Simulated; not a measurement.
# Cu2ZnGeS4, r2SCAN +U: a self-consistent calculation at fixed positions

Program: an electronic-structure code (development build), plane waves with its own PAW datasets. The cell is a known structure type with other elements put in, then strained and with its atoms displaced. It was generated, and needn't be a real material.

## Input

Lengths are in Å, energies in eV and positions fractional. Keys for the starting density, mixing and convergence are left out.

```yaml
crystal:
  lattice:
    - [-0.074411, 5.123933, -0.053192]
    - [5.26164, -0.074411, -0.047819]
    - [2.641351, 2.577862, -5.163498]
  atoms:
    - { symbol: Cu, position: [0.017771, 0.00577, 0.98446] }
    - { symbol: Cu, position: [0.754498, 0.252584, 0.504771] }
    - { symbol: Zn, position: [0.258909, 0.762483, 0.505636] }
    - { symbol: Ge, position: [0.518287, 0.505316, 0.985852] }
    - { symbol: S, position: [0.378379, 0.895976, 0.732759] }
    - { symbol: S, position: [0.114087, 0.109263, 0.257397] }
    - { symbol: S, position: [0.870343, 0.3638, 0.757128] }
    - { symbol: S, position: [0.635006, 0.630409, 0.252541] }
kpoints:
  mp_grid: { grid: [4, 4, 4], shift: [0.5, 0.0, 0.0] }
magnetization:
  spin_polarized: true
scf:
  occupations: { method: fermi_dirac, width: 0.0166 }
hamiltonian:
  pseudopotentials: { kind: paw }
  xc: r2scan
  hubbard:
    projectors: all-electron-ortho-atomic
    sites: [{ species: Cu, l: d, u: 3.95, j: 0.47 }]
    double_counting: amf
basis:
  ecutwfc: 500
```

## Result

- Free energy: -24518.1330 eV per cell, -3064.7666 eV per atom (its zero depends on the PAW datasets)
- Energy extrapolated to zero smearing: -24518.1330 eV per cell
- Valence electrons: 88
- k-points at the start of the run: 32
- Spin: collinear, with every site's spin moment under 0.01 μB

Electrons near each atom are the smooth valence density's integral over a sphere (radii in Å: Cu 1.40, Zn 1.40, Ge 1.40, S 1.32). The spheres may overlap, only waves up to 11 Å⁻¹ are summed, and the values aren't ionic charges.

| Atom | Electrons |
|---|---|
| Cu 1 | 19.10 |
| Cu 2 | 19.10 |
| Zn 3 | 11.84 |
| Ge 4 | 13.14 |
| S 5 | 5.73 |
| S 6 | 5.56 |
| S 7 | 5.67 |
| S 8 | 5.56 |

Long-wave Fourier components of the smooth valence density, as the integral over the cell of the density times exp(-iG·r), in electrons:

| h k l | d, Å | Re | Im |
|---|---|---|---|
| 0 0 1 | 5.112 | 0.87 | 3.54 |
| 0 1 1 | 4.713 | 5.34 | 7.04 |
| 0 1 0 | 4.641 | 6.76 | -7.21 |
| 1 0 1 | 4.618 | 5.80 | -6.67 |
| 1 0 0 | 4.541 | 5.38 | 6.70 |
| 1 -1 0 | 3.724 | 1.17 | -2.54 |
| 1 1 1 | 3.617 | 1.38 | 1.33 |
| 1 -1 1 | 3.013 | 47.3 | -10.9 |
| 1 -1 -1 | 3.007 | 46.8 | 7.21 |
| 1 1 2 | 2.992 | 46.8 | 8.21 |
| 1 1 0 | 2.915 | 46.2 | -15.2 |
| 0 1 2 | 2.885 | 5.18 | -5.54 |
| 1 0 2 | 2.865 | 4.63 | 7.01 |
| 0 1 -1 | 2.836 | 3.49 | 5.01 |

This state isn't known to be the ground state.
